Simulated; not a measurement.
# Zn18O18, PBE +U: a self-consistent calculation at fixed positions

Program: an electronic-structure code (development build), plane waves with its own PAW datasets. The cell is a crystal's, with a point defect. It was generated, and needn't be a real material.

## Input

Lengths are in Å, energies in eV and positions fractional. Keys for the starting density, mixing and convergence are left out.

```yaml
crystal:
  lattice:
    - [9.81171141, 0.0, 0.0]
    - [-4.90585571, 8.49719134, 0.0]
    - [0.0, 0.0, 5.28197131]
  atoms:
    - { symbol: Zn, position: [0.111111111, 0.888888889, 0.0] }
    - { symbol: Zn, position: [0.111111111, 0.222222222, 0.0] }
    - { symbol: Zn, position: [0.123320182, 0.561660091, 0.006647839] }
    - { symbol: Zn, position: [0.444444444, 0.888888889, 0.0] }
    - { symbol: Zn, position: [0.444444444, 0.222222222, 0.0] }
    - { symbol: Zn, position: [0.444444444, 0.555555556, 0.0] }
    - { symbol: Zn, position: [0.777777778, 0.888888889, 0.0] }
    - { symbol: Zn, position: [0.771673243, 0.210013152, 0.006647839] }
    - { symbol: Zn, position: [0.771673243, 0.561660091, 0.006647839] }
    - { symbol: Zn, position: [0.222222222, 0.777777778, 0.5] }
    - { symbol: Zn, position: [0.222222222, 0.111111111, 0.5] }
    - { symbol: Zn, position: [0.222222222, 0.444444444, 0.5] }
    - { symbol: Zn, position: [0.555555556, 0.777777778, 0.5] }
    - { symbol: Zn, position: [0.555555556, 0.111111111, 0.5] }
    - { symbol: Zn, position: [0.555555556, 0.444444444, 0.5] }
    - { symbol: Zn, position: [0.888888889, 0.777777778, 0.5] }
    - { symbol: Zn, position: [0.888888889, 0.111111111, 0.5] }
    - { symbol: Zn, position: [0.888888889, 0.444444444, 0.47926453] }
    - { symbol: O, position: [0.111111111, 0.888888889, 0.379] }
    - { symbol: O, position: [0.111111111, 0.222222222, 0.379] }
    - { symbol: O, position: [0.111111111, 0.555555556, 0.379] }
    - { symbol: O, position: [0.444444444, 0.888888889, 0.379] }
    - { symbol: O, position: [0.444444444, 0.222222222, 0.379] }
    - { symbol: O, position: [0.444444444, 0.555555556, 0.379] }
    - { symbol: O, position: [0.777777778, 0.888888889, 0.379] }
    - { symbol: O, position: [0.777777778, 0.222222222, 0.379] }
    - { symbol: O, position: [0.777777778, 0.555555556, 0.379] }
    - { symbol: O, position: [0.222222222, 0.777777778, 0.879] }
    - { symbol: O, position: [0.222222222, 0.111111111, 0.879] }
    - { symbol: O, position: [0.222222222, 0.444444444, 0.879] }
    - { symbol: O, position: [0.555555556, 0.777777778, 0.879] }
    - { symbol: O, position: [0.555555556, 0.111111111, 0.879] }
    - { symbol: O, position: [0.555555556, 0.444444444, 0.879] }
    - { symbol: O, position: [0.888888889, 0.777777778, 0.879] }
    - { symbol: O, position: [0.888888889, 0.111111111, 0.879] }
    - { symbol: O, position: [0.888888889, 0.444444444, 0.879], spin: 1.0 }
kpoints:
  mp_grid: { grid: [2, 2, 4], shift: [0.0, 0.0, 0.0] }
magnetization:
  spin_polarized: true
scf:
  occupations: { method: gaussian, width: 0.0186 }
hamiltonian:
  pseudopotentials: { kind: paw }
  xc: pbe
  hubbard:
    projectors: all-electron-ortho-atomic
    sites: [{ species: O, l: p, u_eff: 5.59 }]
basis:
  ecutwfc: 420
total_charge: 1
```

## Result

- Free energy: -69942.0872 eV per cell, -1942.8358 eV per atom (its zero depends on the PAW datasets)
- Energy extrapolated to zero smearing: -69942.0866 eV per cell
- Valence electrons: 323
- k-points at the start of the run: 12 (the crystal's symmetry wasn't imposed)
- Spin: collinear

Electrons near each atom are the smooth valence density's integral over a sphere (radii in Å: Zn 1.40, O 0.95). The spheres may overlap, only waves up to 11 Å⁻¹ are summed, and the values aren't ionic charges. The spin moments are the program's own, from other spheres that don't overlap.

| Atom | Electrons | Spin moment, μB |
|---|---|---|
| Zn 1 | 11.63 | 0.00 |
| Zn 2 | 11.63 | 0.00 |
| Zn 3 | 11.66 | -0.01 |
| Zn 4 | 11.65 | 0.00 |
| Zn 5 | 11.63 | 0.00 |
| Zn 6 | 11.65 | 0.00 |
| Zn 7 | 11.65 | 0.00 |
| Zn 8 | 11.66 | -0.01 |
| Zn 9 | 11.66 | -0.01 |
| Zn 10 | 11.64 | 0.00 |
| Zn 11 | 11.63 | 0.00 |
| Zn 12 | 11.64 | 0.00 |
| Zn 13 | 11.64 | 0.00 |
| Zn 14 | 11.64 | 0.00 |
| Zn 15 | 11.64 | 0.00 |
| Zn 16 | 11.64 | 0.00 |
| Zn 17 | 11.64 | 0.00 |
| Zn 18 | 11.63 | -0.01 |
| O 19 | 5.76 | 0.00 |
| O 20 | 5.76 | 0.00 |
| O 21 | 5.77 | -0.01 |
| O 22 | 5.76 | 0.00 |
| O 23 | 5.76 | 0.00 |
| O 24 | 5.76 | 0.00 |
| O 25 | 5.76 | 0.00 |
| O 26 | 5.77 | -0.01 |
| O 27 | 5.77 | -0.01 |
| O 28 | 5.76 | -0.01 |
| O 29 | 5.76 | 0.00 |
| O 30 | 5.76 | -0.01 |
| O 31 | 5.76 | 0.00 |
| O 32 | 5.76 | -0.01 |
| O 33 | 5.76 | -0.01 |
| O 34 | 5.76 | -0.01 |
| O 35 | 5.76 | -0.01 |
| O 36 | 5.67 | -0.03 |

Long-wave Fourier components of the smooth valence density, as its integral over the cell times exp(-iG·r), in electrons:

| h k l | d, Å | Re | Im |
|---|---|---|---|
| 0 1 0 | 8.497 | 1.13 | 0.97 |
| 1 -1 0 | 8.497 | 1.13 | 0.97 |
| 1 0 0 | 8.497 | -1.41 | -0.49 |
| 0 0 1 | 5.282 | 0.08 | -2.60 |
| 1 -2 0 | 4.906 | -1.90 | 0.00 |
| 1 1 0 | 4.906 | 0.95 | 1.64 |
| 2 -1 0 | 4.906 | 0.95 | 1.64 |
| 0 1 1 | 4.486 | 0.40 | 2.66 |
| 0 1 -1 | 4.486 | 1.44 | -1.00 |
| 1 -1 1 | 4.486 | 0.40 | 2.66 |
| 1 -1 -1 | 4.486 | 1.44 | -1.00 |
| 1 0 1 | 4.486 | 0.15 | -1.74 |
| 1 0 -1 | 4.486 | -2.50 | 0.98 |
| 0 2 0 | 4.249 | -0.37 | -2.42 |

This state isn't known to be the ground state.
